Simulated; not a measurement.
# PbNiF6, r2SCAN: a self-consistent calculation at fixed positions

Program: an electronic-structure code (development build), plane waves with its own PAW datasets. The cell matches entry 1527520 of the Crystallography Open Database, at 1.013 times its volume per atom.

## Input

Lengths are in Å, energies in eV and positions fractional. Keys for the starting density, mixing and convergence are left out.

```yaml
crystal:
  lattice:
    - [2.61641667, 1.51059143, 4.68712213]
    - [-2.61641667, 1.51059143, 4.68712213]
    - [0.0, -3.02117281, 4.68712213]
  atoms:
    - { symbol: Pb, position: [0.5, 0.5, 0.5] }
    - { symbol: Ni, position: [0.0, 0.0, 0.0] }
    - { symbol: F, position: [0.239, 0.619, 0.902] }
    - { symbol: F, position: [0.902, 0.239, 0.619] }
    - { symbol: F, position: [0.619, 0.902, 0.239] }
    - { symbol: F, position: [0.761, 0.381, 0.098] }
    - { symbol: F, position: [0.098, 0.761, 0.381] }
    - { symbol: F, position: [0.381, 0.098, 0.761] }
kpoints:
  mp_grid: { grid: [4, 4, 4], shift: [0.5, 0.5, 0.5] }
magnetization:
  spin_polarized: true
scf:
  occupations: { method: fermi_dirac, width: 0.0862 }
hamiltonian:
  pseudopotentials: { kind: paw }
  xc: r2scan
basis:
  ecutwfc: 500
```

## Result

- Free energy: -22624.5200 eV per cell, -2828.0650 eV per atom (its zero depends on the PAW datasets)
- Energy extrapolated to zero smearing: -22624.5192 eV per cell
- Valence electrons: 74
- k-points at the start of the run: 12
- Spin: collinear
- Total spin moment of the cell: about 2.0 μB

Electrons near each atom are the smooth valence density's integral over a sphere (radii in Å: Pb 1.40, Ni 1.38, F 0.96). The spheres may overlap, only waves up to 11 Å⁻¹ are summed, and the values aren't ionic charges. The spin moments are the program's own, from other spheres that don't overlap.

| Atom | Electrons | Spin moment, μB |
|---|---|---|
| Pb 1 | 11.96 | 0.01 |
| Ni 2 | 17.68 | 1.70 |
| F 3 | 6.72 | 0.04 |
| F 4 | 6.72 | 0.04 |
| F 5 | 6.72 | 0.04 |
| F 6 | 6.72 | 0.04 |
| F 7 | 6.72 | 0.04 |
| F 8 | 6.72 | 0.04 |

Long-wave Fourier components of the smooth valence density, as its integral over the cell times exp(-iG·r), in electrons:

| h k l | d, Å | Re | Im |
|---|---|---|---|
| 1 1 1 | 4.687 | 7.80 | 0.00 |
| 0 1 0 | 4.313 | 7.43 | 0.00 |
| 1 0 0 | 4.313 | 7.43 | 0.00 |
| 0 0 1 | 4.313 | 7.43 | 0.00 |
| 1 0 1 | 3.809 | 26.7 | 0.00 |
| 1 1 0 | 3.809 | 26.7 | 0.00 |
| 0 1 1 | 3.809 | 26.7 | 0.00 |
| 2 1 1 | 2.778 | 17.1 | 0.00 |
| 1 1 2 | 2.778 | 17.1 | 0.00 |
| 1 2 1 | 2.778 | 17.1 | 0.00 |
| 0 1 -1 | 2.616 | 4.29 | 0.00 |
| 1 -1 0 | 2.616 | 4.29 | 0.00 |
| 1 0 -1 | 2.616 | 4.29 | 0.00 |
| 2 1 2 | 2.389 | 5.00 | 0.00 |

This state isn't known to be the ground state.
